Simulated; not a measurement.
# Er2BiO2, LDA with spin-orbit coupling: a self-consistent calculation at fixed positions

Program: an electronic-structure code (development build), plane waves with its own PAW datasets. The cell is a known structure type with other elements put in, at an estimated volume. It was generated, and needn't be a real material.

## Input

Lengths are in Å, energies in eV and positions fractional. Keys for the starting density, mixing and convergence are left out.

```yaml
crystal:
  lattice:
    - [0.0, 3.851838, 0.0]
    - [3.851838, 0.0, 0.0]
    - [1.925919, 1.925919, -6.557865]
  atoms:
    - { symbol: Er, position: [0.344, 0.344, 0.312], spin: 3, spin_axis: [0.0, 1.0, 0.0] }
    - { symbol: Er, position: [0.656, 0.656, 0.688], spin: 3, spin_axis: [0.0, 1.0, 0.0] }
    - { symbol: Bi, position: [0.0, 0.0, 0.0] }
    - { symbol: O, position: [0.25, 0.75, 0.5] }
    - { symbol: O, position: [0.75, 0.25, 0.5] }
kpoints:
  mp_grid: { grid: [5, 5, 3], shift: [0.5, 0.5, 0.0] }
magnetization:
  noncollinear: true
  spin_orbit: true
scf:
  occupations: { method: fermi_dirac, width: 0.142 }
hamiltonian:
  pseudopotentials: { kind: paw_fr }
  xc: lda
basis:
  ecutwfc: 420
```

## Result

- Free energy: -36996.6318 eV per cell, -7399.3264 eV per atom (its zero depends on the PAW datasets)
- Energy extrapolated to zero smearing: -36996.1950 eV per cell
- Valence electrons: 71
- k-points at the start of the run: 38
- Spin: spinor wavefunctions
- Total spin moment of the cell: about (0.0, 4.1, -3.2) μB

Electrons near each atom are the smooth valence density's integral over a sphere (radii in Å: Er 1.40, Bi 1.40, O 0.95). The spheres may overlap, only waves up to 11 Å⁻¹ are summed, and the values aren't ionic charges. The spin moments are the program's own, under a smooth weight round each atom that overlaps its neighbours', so an atom can show some of a neighbour's spin and they needn't add up to the total.

| Atom | Electrons | Spin moment (x, y, z), μB |
|---|---|---|
| Er 1 | 20.01 | 0.01, 1.92, -1.51 |
| Er 2 | 20.01 | 0.01, 1.92, -1.51 |
| Bi 3 | 12.97 | 0.00, 0.01, -0.01 |
| O 4 | 5.66 | 0.00, 0.10, -0.08 |
| O 5 | 5.66 | 0.00, 0.10, -0.08 |

Long-wave Fourier components of the smooth valence density, as its integral over the cell times exp(-iG·r), in electrons:

| h k l | d, Å | Re | Im |
|---|---|---|---|
| 0 0 1 | 6.558 | -13.6 | 0.00 |
| 0 1 0 | 3.696 | -8.43 | 0.00 |
| 0 1 1 | 3.696 | -8.43 | 0.00 |
| 1 0 0 | 3.696 | -8.42 | 0.00 |
| 1 0 1 | 3.696 | -8.42 | 0.00 |
| 0 0 2 | 3.279 | -3.53 | 0.00 |
| 0 1 2 | 2.890 | 35.2 | 0.00 |
| 0 1 -1 | 2.890 | 35.2 | 0.00 |
| 1 0 2 | 2.890 | 35.2 | 0.00 |
| 1 0 -1 | 2.890 | 35.2 | 0.00 |
| 1 1 1 | 2.724 | 25.7 | 0.00 |
| 1 -1 0 | 2.724 | 25.7 | 0.00 |
| 1 1 0 | 2.515 | 4.57 | 0.00 |
| 1 1 2 | 2.515 | 4.58 | 0.00 |

This state isn't known to be the ground state. An open f shell has many self-consistent states, and a run often ends in a higher one.
